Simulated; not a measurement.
# Ti2Pd2, PBEsol +U with spin-orbit coupling: a self-consistent calculation at fixed positions

Program: an electronic-structure code (development build), plane waves with its own PAW datasets. The cell is a known structure type with other elements put in, at an estimated volume. It was generated, and needn't be a real material.

## Input

Lengths are in Å, energies in eV and positions fractional. Keys for the starting density, mixing and convergence are left out.

```yaml
crystal:
  lattice:
    - [2.48966524, 4.97933049, 2.48966524]
    - [2.48966524, 0.0, 2.48966524]
    - [-2.48966524, 0.0, 2.48966524]
  atoms:
    - { symbol: Ti, position: [0.0, 0.0, 0.0], spin: 1, spin_axis: [0.40825, 0.8165, 0.40825] }
    - { symbol: Ti, position: [0.5, 0.0, 0.5], spin: 1, spin_axis: [0.40825, 0.8165, 0.40825] }
    - { symbol: Pd, position: [0.0, 0.5, 0.5], spin: 1, spin_axis: [0.40825, 0.8165, 0.40825] }
    - { symbol: Pd, position: [0.5, 0.5, 0.0], spin: 1, spin_axis: [0.40825, 0.8165, 0.40825] }
kpoints:
  mp_grid: { grid: [4, 6, 5], shift: [0.5, 0.5, 0.5] }
magnetization:
  noncollinear: true
  spin_orbit: true
scf:
  occupations: { method: fermi_dirac }
hamiltonian:
  pseudopotentials: { kind: paw_fr }
  xc: pbesol
  hubbard:
    projectors: all-electron-ortho-atomic
    sites: [{ species: Ti, l: d, u_eff: 5.12 }]
basis:
  ecutwfc: 420
```

## Result

- Free energy: -18757.5422 eV per cell, -4689.3855 eV per atom (its zero depends on the PAW datasets)
- Energy extrapolated to zero smearing: -18757.5212 eV per cell
- Valence electrons: 60
- k-points at the start of the run: 120 (the crystal's symmetry wasn't imposed)
- Spin: spinor wavefunctions
- Total spin moment of the cell: about (0.0, 0.0, 0.0) μB

Electrons near each atom are the smooth valence density's integral over a sphere (radii in Å: Ti 1.40, Pd 1.40). The spheres may overlap, only waves up to 11 Å⁻¹ are summed, and the values aren't ionic charges. The spin moments are the program's own, under a smooth weight round each atom that overlaps its neighbours', so an atom can show some of a neighbour's spin and they needn't add up to the total.

| Atom | Electrons | Spin moment (x, y, z), μB |
|---|---|---|
| Ti 1 | 11.20 | 0.79, -0.21, 0.79 |
| Ti 2 | 11.20 | -0.79, 0.21, -0.79 |
| Pd 3 | 17.78 | 0.01, 0.00, 0.01 |
| Pd 4 | 17.78 | -0.01, 0.00, -0.01 |

Eigenvalues of the Hubbard occupation matrices (spin and orbital together):

- Ti 1 3d: 0.09 0.10 0.10 0.11 0.12 0.13 0.14 0.17 0.87 0.89
- Ti 2 3d: 0.09 0.10 0.10 0.11 0.12 0.13 0.14 0.17 0.87 0.89

Long-wave Fourier components of the smooth valence density, as the integral over the cell of the density times exp(-iG·r), in electrons:

| h k l | d, Å | Re | Im |
|---|---|---|---|
| 0 1 0 | 2.875 | -8.50 | 0.00 |
| 1 0 1 | 2.875 | -8.52 | 0.00 |
| 1 0 -1 | 2.875 | -8.52 | 0.00 |
| 2 1 0 | 2.875 | -8.50 | 0.00 |
| 2 0 0 | 2.490 | 31.8 | 0.00 |
| 1 1 1 | 2.490 | 31.8 | 0.00 |
| 1 1 -1 | 2.490 | 31.8 | 0.00 |
| 1 -1 1 | 1.760 | 19.9 | 0.00 |
| 1 -1 -1 | 1.760 | 19.9 | 0.00 |
| 3 1 1 | 1.760 | 19.9 | 0.00 |
| 3 1 -1 | 1.760 | 19.9 | 0.00 |
| 0 0 2 | 1.760 | 19.9 | 0.00 |
| 2 2 0 | 1.760 | 19.9 | 0.00 |
| 2 -1 0 | 1.501 | -2.27 | 0.00 |

This state isn't known to be the ground state.
